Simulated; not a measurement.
# BiCs, r2SCAN with spin-orbit coupling: a self-consistent calculation at fixed positions

Program: an electronic-structure code (development build), plane waves with its own PAW datasets. The cell is a known structure type with other elements put in, then strained and with its atoms displaced. It was generated, and needn't be a real material.

## Input

Lengths are in Å, energies in eV and positions fractional. Keys for the starting density, mixing and convergence are left out.

```yaml
crystal:
  lattice:
    - [0.000618, 3.533076, 3.533894]
    - [3.532572, 0.001086, 3.533426]
    - [3.53225, 3.532286, 0.001408]
  atoms:
    - { symbol: Bi, position: [0.023461, 0.066349, 0.984481] }
    - { symbol: Cs, position: [0.486234, 0.452448, 0.49335] }
kpoints:
  mp_grid: { grid: [5, 5, 5], shift: [0.0, 0.0, 0.0] }
magnetization:
  noncollinear: true
  spin_orbit: true
scf:
  occupations: { method: fermi_dirac, width: 0.0549 }
hamiltonian:
  pseudopotentials: { kind: paw_fr }
  xc: r2scan
basis:
  ecutwfc: 500
```

## Result

- Free energy: -18049.3995 eV per cell, -9024.6998 eV per atom (its zero depends on the PAW datasets)
- Energy extrapolated to zero smearing: -18049.3852 eV per cell
- Valence electrons: 24
- k-points at the start of the run: 63
- Spin: spinor wavefunctions, with every site's spin moment under 0.01 μB

Electrons near each atom are the smooth valence density's integral over a sphere (radii in Å: Bi 1.40, Cs 1.40). The spheres may overlap, only waves up to 11 Å⁻¹ are summed, and the values aren't ionic charges.

| Atom | Electrons |
|---|---|
| Bi 1 | 12.97 |
| Cs 2 | 6.76 |

Long-wave Fourier components of the smooth valence density, as its integral over the cell times exp(-iG·r), in electrons:

| h k l | d, Å | Re | Im |
|---|---|---|---|
| 1 1 1 | 4.080 | 4.92 | -6.64 |
| 1 0 0 | 4.079 | 5.55 | -1.94 |
| 0 1 0 | 4.078 | 4.94 | -5.61 |
| 0 0 1 | 4.078 | 5.61 | 0.83 |
| 1 1 0 | 3.533 | 11.6 | -3.58 |
| 1 0 1 | 3.532 | 13.1 | 0.04 |
| 0 1 1 | 3.532 | 12.5 | -1.63 |
| 2 1 1 | 2.499 | 6.74 | -2.71 |
| 1 2 1 | 2.498 | 5.35 | -3.64 |
| 1 1 2 | 2.498 | 7.48 | -1.43 |
| 1 0 -1 | 2.498 | 8.00 | -1.45 |
| 1 -1 0 | 2.498 | 7.84 | 1.28 |
| 0 1 -1 | 2.497 | 7.27 | -2.62 |
| 2 2 1 | 2.131 | 1.86 | -4.92 |

A later search on this cell and these settings reached a state 6.9 meV per atom lower, so the state above isn't the ground state.
